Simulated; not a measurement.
# Rh4Mn8, r2SCAN: a self-consistent calculation at fixed positions

Program: an electronic-structure code (development build), plane waves with its own PAW datasets. The cell is a known structure type with other elements put in, then strained and with its atoms displaced. It was generated, and needn't be a real material.

## Input

Lengths are in Å, energies in eV and positions fractional. Keys for the starting density, mixing and convergence are left out.

```yaml
crystal:
  lattice:
    - [4.76916, 0.040411, -0.088126]
    - [-2.349583, 4.115221, 0.054637]
    - [-0.144901, 0.020077, 7.922549]
  atoms:
    - { symbol: Rh, position: [0.322249, 0.670461, 0.068336] }
    - { symbol: Rh, position: [0.65092, 0.328816, 0.570611] }
    - { symbol: Rh, position: [0.332906, 0.669571, 0.432899] }
    - { symbol: Rh, position: [0.649233, 0.332485, 0.930978] }
    - { symbol: Mn, position: [0.818964, 0.66157, 0.244588] }
    - { symbol: Mn, position: [0.156042, 0.82955, 0.756683] }
    - { symbol: Mn, position: [0.333727, 0.157733, 0.257604] }
    - { symbol: Mn, position: [0.176025, 0.344699, 0.753489] }
    - { symbol: Mn, position: [0.850134, 0.185847, 0.245146] }
    - { symbol: Mn, position: [0.655756, 0.831473, 0.752444] }
    - { symbol: Mn, position: [0.99146, 0.986041, 0.991907] }
    - { symbol: Mn, position: [0.000916, 0.995048, 0.507773] }
kpoints:
  mp_grid: { grid: [4, 4, 3], shift: [0.5, 0.0, 0.0] }
magnetization:
  spin_polarized: false
scf:
  occupations: { method: gaussian, width: 0.0144 }
  lower_state_search: "off"
hamiltonian:
  pseudopotentials: { kind: paw }
  xc: r2scan
basis:
  ecutwfc: 500
```

## Result

- Free energy: -56887.4676 eV per cell, -4740.6223 eV per atom (its zero depends on the PAW datasets)
- Energy extrapolated to zero smearing: -56887.4661 eV per cell
- Valence electrons: 188
- k-points at the start of the run: 24
- Spin: not polarised

Electrons near each atom are the smooth valence density's integral over a sphere (radii in Å: Rh 1.40, Mn 1.40). The spheres may overlap, only waves up to 11 Å⁻¹ are summed, and the values aren't ionic charges.

| Atom | Electrons |
|---|---|
| Rh 1 | 16.20 |
| Rh 2 | 16.17 |
| Rh 3 | 16.17 |
| Rh 4 | 16.21 |
| Mn 5 | 14.95 |
| Mn 6 | 15.10 |
| Mn 7 | 14.93 |
| Mn 8 | 15.01 |
| Mn 9 | 14.93 |
| Mn 10 | 15.03 |
| Mn 11 | 14.99 |
| Mn 12 | 14.88 |

Long-wave Fourier components of the smooth valence density, as its integral over the cell times exp(-iG·r), in electrons:

| h k l | d, Å | Re | Im |
|---|---|---|---|
| 0 0 1 | 7.918 | 1.37 | 1.80 |
| 1 0 0 | 4.160 | 8.21 | -1.92 |
| 0 1 0 | 4.135 | 8.90 | 1.70 |
| 1 -1 0 | 4.099 | 10.5 | -2.63 |
| 0 0 2 | 3.959 | -14.4 | 1.26 |
| 1 0 -1 | 3.728 | -1.20 | 1.94 |
| 1 -1 -1 | 3.693 | 1.62 | -2.50 |
| 0 1 1 | 3.674 | -3.54 | 2.52 |
| 0 1 -1 | 3.657 | 2.73 | 0.64 |
| 1 0 1 | 3.639 | 4.19 | 0.05 |
| 1 -1 1 | 3.590 | -2.79 | 1.99 |
| 1 0 -2 | 2.911 | -6.31 | 0.56 |
| 1 -1 -2 | 2.898 | -3.40 | -2.68 |
| 0 1 2 | 2.868 | -1.14 | 2.34 |

This state isn't known to be the ground state.
